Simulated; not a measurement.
# Ir4Sn4, a composed functional: a self-consistent calculation at fixed positions

Program: an electronic-structure code (development build), plane waves with its own PAW datasets. The cell is a known structure type with other elements put in, then strained and with its atoms displaced. It was generated, and needn't be a real material.

## Input

Lengths are in Å, energies in eV and positions fractional. Keys for the starting density, mixing and convergence are left out.

```yaml
crystal:
  lattice:
    - [7.063192, -0.077143, 0.025124]
    - [-0.068914, 6.058313, 0.022022]
    - [0.01396, 0.013697, 3.690187]
  atoms:
    - { symbol: Ir, position: [0.195281, 0.027505, 0.225822] }
    - { symbol: Ir, position: [0.819345, 0.999612, 0.762584] }
    - { symbol: Ir, position: [0.676966, 0.49297, 0.77169] }
    - { symbol: Ir, position: [0.321681, 0.518425, 0.277651] }
    - { symbol: Sn, position: [0.566296, 0.17137, 0.22867] }
    - { symbol: Sn, position: [0.390697, 0.816316, 0.73616] }
    - { symbol: Sn, position: [0.10196, 0.277884, 0.757543] }
    - { symbol: Sn, position: [0.895962, 0.700064, 0.281105] }
kpoints:
  mp_grid: { grid: [3, 3, 5], shift: [0.0, 0.0, 0.0] }
magnetization:
  spin_polarized: false
scf:
  occupations: { method: fermi_dirac }
  lower_state_search: "off"
hamiltonian:
  pseudopotentials: { kind: paw }
  xc: { exchange: { slater: 0.41, rpw86: 0.59 }, correlation: pbe }
basis:
  ecutwfc: 420
```

## Result

- Free energy: -71211.1129 eV per cell, -8901.3891 eV per atom (its zero depends on the PAW datasets)
- Energy extrapolated to zero smearing: -71211.0321 eV per cell
- Valence electrons: 124
- k-points at the start of the run: 23
- Spin: not polarised

Electrons near each atom are the smooth valence density's integral over a sphere (radii in Å: Ir 1.40, Sn 1.40). The spheres may overlap, only waves up to 11 Å⁻¹ are summed, and the values aren't ionic charges.

| Atom | Electrons |
|---|---|
| Ir 1 | 16.18 |
| Ir 2 | 15.94 |
| Ir 3 | 15.83 |
| Ir 4 | 15.92 |
| Sn 5 | 12.42 |
| Sn 6 | 12.51 |
| Sn 7 | 12.61 |
| Sn 8 | 12.39 |

Long-wave Fourier components of the smooth valence density, as its integral over the cell times exp(-iG·r), in electrons:

| h k l | d, Å | Re | Im |
|---|---|---|---|
| 1 0 0 | 7.062 | -2.96 | -3.29 |
| 0 1 0 | 6.057 | 4.60 | -1.45 |
| 1 -1 0 | 4.649 | 12.5 | -1.39 |
| 1 1 0 | 4.548 | 6.90 | -2.39 |
| 0 0 1 | 3.690 | 1.35 | 0.37 |
| 2 0 0 | 3.531 | -17.3 | 3.69 |
| 1 0 1 | 3.280 | -19.9 | 4.15 |
| 1 0 -1 | 3.260 | 19.0 | -0.33 |
| 0 1 1 | 3.162 | 4.43 | -3.55 |
| 0 1 -1 | 3.141 | 2.53 | -4.80 |
| 2 -1 0 | 3.080 | 31.1 | 3.69 |
| 0 2 0 | 3.029 | 14.9 | -7.63 |
| 2 1 0 | 3.021 | -29.8 | -1.91 |
| 1 -1 -1 | 2.891 | 22.3 | -2.80 |

This state isn't known to be the ground state.
